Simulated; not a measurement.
# O3Sn2Cs2, r2SCAN: a self-consistent calculation at fixed positions

Program: an electronic-structure code (development build), plane waves with its own PAW datasets. The cell is a known structure type with other elements put in, at an estimated volume. It was generated, and needn't be a real material.

## Input

Lengths are in Å, energies in eV and positions fractional. Keys for the starting density, mixing and convergence are left out.

```yaml
crystal:
  lattice:
    - [3.136511, 1.810866, 4.992149]
    - [-3.136511, 1.810866, 4.992149]
    - [0.0, -3.621732, 4.992149]
  atoms:
    - { symbol: O, position: [0.0, 0.0, 0.5] }
    - { symbol: O, position: [0.5, 0.0, 0.0] }
    - { symbol: O, position: [0.0, 0.5, 0.0] }
    - { symbol: Sn, position: [0.24013, 0.24013, 0.24013] }
    - { symbol: Sn, position: [0.75987, 0.75987, 0.75987] }
    - { symbol: Cs, position: [0.0, 0.0, 0.0] }
    - { symbol: Cs, position: [0.5, 0.5, 0.5] }
kpoints:
  mp_grid: { grid: [4, 4, 4], shift: [0.0, 0.0, 0.0] }
magnetization:
  spin_polarized: false
scf:
  occupations: { method: fermi_dirac }
  lower_state_search: "off"
hamiltonian:
  pseudopotentials: { kind: paw }
  xc: r2scan
basis:
  ecutwfc: 500
```

## Result

- Free energy: -25157.6523 eV per cell, -3593.9503 eV per atom (its zero depends on the PAW datasets)
- Energy extrapolated to zero smearing: -25157.6521 eV per cell
- Valence electrons: 64
- k-points at the start of the run: 13
- Spin: not polarised

Electrons near each atom are the smooth valence density's integral over a sphere (radii in Å: O 0.95, Sn 1.40, Cs 1.40). The spheres may overlap, only waves up to 11 Å⁻¹ are summed, and the values aren't ionic charges.

| Atom | Electrons |
|---|---|
| O 1 | 5.67 |
| O 2 | 5.67 |
| O 3 | 5.67 |
| Sn 4 | 12.28 |
| Sn 5 | 12.28 |
| Cs 6 | 6.72 |
| Cs 7 | 6.72 |

Long-wave Fourier components of the smooth valence density, as the integral over the cell of the density times exp(-iG·r), in electrons:

| h k l | d, Å | Re | Im |
|---|---|---|---|
| 0 0 1 | 5.107 | 6.95 | 0.00 |
| 0 1 0 | 5.107 | 6.95 | 0.00 |
| 1 0 0 | 5.107 | 6.95 | 0.00 |
| 1 1 1 | 4.992 | -20.7 | 0.00 |
| 1 0 1 | 4.397 | -15.7 | 0.00 |
| 0 1 1 | 4.397 | -15.7 | 0.00 |
| 1 1 0 | 4.397 | -15.7 | 0.00 |
| 0 1 -1 | 3.136 | 18.7 | 0.00 |
| 1 0 -1 | 3.136 | 18.7 | 0.00 |
| 1 -1 0 | 3.136 | 18.7 | 0.00 |
| 1 1 2 | 3.083 | 17.7 | 0.00 |
| 1 2 1 | 3.083 | 17.7 | 0.00 |
| 2 1 1 | 3.083 | 17.7 | 0.00 |
| 1 -1 1 | 2.673 | -11.8 | 0.00 |

This state isn't known to be the ground state.
